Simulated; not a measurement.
# Pr4Co8B8, PBE: a self-consistent calculation at fixed positions

Program: an electronic-structure code (development build), plane waves with its own PAW datasets. The cell is strained, with displaced atoms. It was generated, and needn't be a real material.

## Input

Lengths are in Å, energies in eV and positions fractional. Keys for the starting density, mixing and convergence are left out.

```yaml
crystal:
  lattice:
    - [-1.874775, 1.897733, 5.042743]
    - [7.516232, -0.222887, 0.086796]
    - [-0.222887, 7.311766, 0.020352]
  atoms:
    - { symbol: Pr, position: [0.03731, 0.993128, 0.973049] }
    - { symbol: Pr, position: [0.012946, 0.470974, 0.977828] }
    - { symbol: Pr, position: [0.004229, 0.993936, 0.488778] }
    - { symbol: Pr, position: [0.976899, 0.500706, 0.495458] }
    - { symbol: Co, position: [0.532477, 0.124453, 0.595361] }
    - { symbol: Co, position: [0.470637, 0.630987, 0.647168] }
    - { symbol: Co, position: [0.505817, 0.124939, 0.15922] }
    - { symbol: Co, position: [0.502661, 0.59218, 0.123677] }
    - { symbol: Co, position: [0.50928, 0.368373, 0.861958] }
    - { symbol: Co, position: [0.489182, 0.858742, 0.868733] }
    - { symbol: Co, position: [0.531477, 0.362904, 0.405766] }
    - { symbol: Co, position: [0.522831, 0.873065, 0.373037] }
    - { symbol: B, position: [0.792433, 0.182273, 0.27899] }
    - { symbol: B, position: [0.763376, 0.681475, 0.32996] }
    - { symbol: B, position: [0.739932, 0.187614, 0.811323] }
    - { symbol: B, position: [0.749271, 0.691249, 0.810967] }
    - { symbol: B, position: [0.171158, 0.294325, 0.20332] }
    - { symbol: B, position: [0.259096, 0.828481, 0.189259] }
    - { symbol: B, position: [0.231122, 0.350953, 0.705833] }
    - { symbol: B, position: [0.225939, 0.832937, 0.694905] }
kpoints:
  mp_grid: { grid: [4, 3, 3], shift: [0.0, 0.5, 0.0] }
magnetization:
  spin_polarized: false
scf:
  occupations: { method: fermi_dirac }
  lower_state_search: "off"
hamiltonian:
  pseudopotentials: { kind: paw }
  xc: pbe
basis:
  ecutwfc: 420
```

## Result

- Free energy: -69993.7643 eV per cell, -3499.6882 eV per atom (its zero depends on the PAW datasets)
- Energy extrapolated to zero smearing: -69992.9275 eV per cell
- Valence electrons: 212
- k-points at the start of the run: 19
- Spin: not polarised

Electrons near each atom are the smooth valence density's integral over a sphere (radii in Å: Pr 1.40, Co 1.39, B 1.15). The spheres may overlap, only waves up to 11 Å⁻¹ are summed, and the values aren't ionic charges.

| Atom | Electrons |
|---|---|
| Pr 1 | 10.48 |
| Pr 2 | 10.59 |
| Pr 3 | 10.48 |
| Pr 4 | 10.49 |
| Co 5 | 16.82 |
| Co 6 | 16.95 |
| Co 7 | 16.75 |
| Co 8 | 16.50 |
| Co 9 | 16.77 |
| Co 10 | 16.78 |
| Co 11 | 16.75 |
| Co 12 | 16.74 |
| B 13 | 2.83 |
| B 14 | 2.56 |
| B 15 | 2.56 |
| B 16 | 2.60 |
| B 17 | 2.57 |
| B 18 | 2.54 |
| B 19 | 2.75 |
| B 20 | 2.69 |

Long-wave Fourier components of the smooth valence density, as its integral over the cell times exp(-iG·r), in electrons:

| h k l | d, Å | Re | Im |
|---|---|---|---|
| 0 1 0 | 7.091 | -1.12 | -3.26 |
| 0 0 1 | 6.854 | -5.88 | 2.96 |
| 0 1 1 | 5.083 | -9.86 | -3.39 |
| 1 0 0 | 5.058 | -80.9 | 4.49 |
| 1 0 1 | 4.971 | 9.56 | -8.15 |
| 1 -1 0 | 4.958 | -5.45 | -0.37 |
| 0 1 -1 | 4.787 | 0.57 | 8.51 |
| 1 -1 1 | 4.739 | 1.70 | 5.57 |
| 1 1 1 | 3.623 | 3.77 | -0.75 |
| 1 1 0 | 3.598 | 7.20 | -0.20 |
| 1 -1 -1 | 3.549 | 11.5 | 1.74 |
| 0 2 0 | 3.546 | 16.9 | 4.91 |
| 1 0 -1 | 3.530 | -0.47 | -6.92 |
| 1 -2 0 | 3.491 | 20.0 | -5.64 |

This state isn't known to be the ground state.
